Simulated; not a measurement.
# Ag2O2S2La2, a composed functional: a self-consistent calculation at fixed positions

Program: an electronic-structure code (development build), plane waves with its own PAW datasets. The cell matches entry 2105344 of the Crystallography Open Database, at 1.026 times its volume per atom.

## Input

Lengths are in Å, energies in eV and positions fractional. Keys for the starting density, mixing and convergence are left out.

```yaml
crystal:
  lattice:
    - [4.084847, 0.0, 0.0]
    - [0.0, 4.084847, 0.0]
    - [0.0, 0.0, 9.116773]
  atoms:
    - { symbol: Ag, position: [0.75, 0.25, 0.5] }
    - { symbol: Ag, position: [0.25, 0.75, 0.5] }
    - { symbol: O, position: [0.75, 0.25, 0.0] }
    - { symbol: O, position: [0.25, 0.75, 0.0] }
    - { symbol: S, position: [0.25, 0.25, 0.6929] }
    - { symbol: S, position: [0.75, 0.75, 0.3071] }
    - { symbol: La, position: [0.25, 0.25, 0.1356] }
    - { symbol: La, position: [0.75, 0.75, 0.8644] }
kpoints:
  mp_grid: { grid: [5, 5, 2], shift: [0.5, 0.5, 0.0] }
magnetization:
  spin_polarized: false
scf:
  occupations: { method: gaussian, width: 0.2545 }
  lower_state_search: "off"
hamiltonian:
  pseudopotentials: { kind: paw }
  xc: { exchange: r2scan, correlation: pbesol }
basis:
  ecutwfc: 500
```

## Result

- Free energy: -30744.7925 eV per cell, -3843.0991 eV per atom (its zero depends on the PAW datasets)
- Energy extrapolated to zero smearing: -30744.7925 eV per cell
- Valence electrons: 84
- k-points at the start of the run: 12
- Spin: not polarised

Electrons near each atom are the smooth valence density's integral over a sphere (radii in Å: Ag 1.40, O 0.95, S 1.32, La 1.40). The spheres may overlap, only waves up to 11 Å⁻¹ are summed, and the values aren't ionic charges.

| Atom | Electrons |
|---|---|
| Ag 1 | 18.05 |
| Ag 2 | 18.05 |
| O 3 | 5.76 |
| O 4 | 5.76 |
| S 5 | 5.35 |
| S 6 | 5.35 |
| La 7 | 8.20 |
| La 8 | 8.20 |

Long-wave Fourier components of the smooth valence density, as its integral over the cell times exp(-iG·r), in electrons:

| h k l | d, Å | Re | Im |
|---|---|---|---|
| 0 0 1 | 9.117 | -15.5 | 0.00 |
| 0 0 2 | 4.558 | 34.1 | 0.00 |
| 0 1 1 | 3.728 | -1.38 | 0.00 |
| 0 1 -1 | 3.728 | 1.38 | 0.00 |
| 1 0 1 | 3.728 | -1.38 | 0.00 |
| 1 0 -1 | 3.728 | 1.38 | 0.00 |
| 0 1 2 | 3.042 | -11.7 | 0.00 |
| 0 1 -2 | 3.042 | 11.7 | 0.00 |
| 1 0 2 | 3.042 | -11.7 | 0.00 |
| 1 0 -2 | 3.042 | 11.7 | 0.00 |
| 0 0 3 | 3.039 | -18.4 | 0.00 |
| 1 1 0 | 2.888 | 21.2 | 0.00 |
| 1 -1 0 | 2.888 | -21.2 | 0.00 |
| 1 1 1 | 2.753 | -18.0 | 0.00 |

This state isn't known to be the ground state.
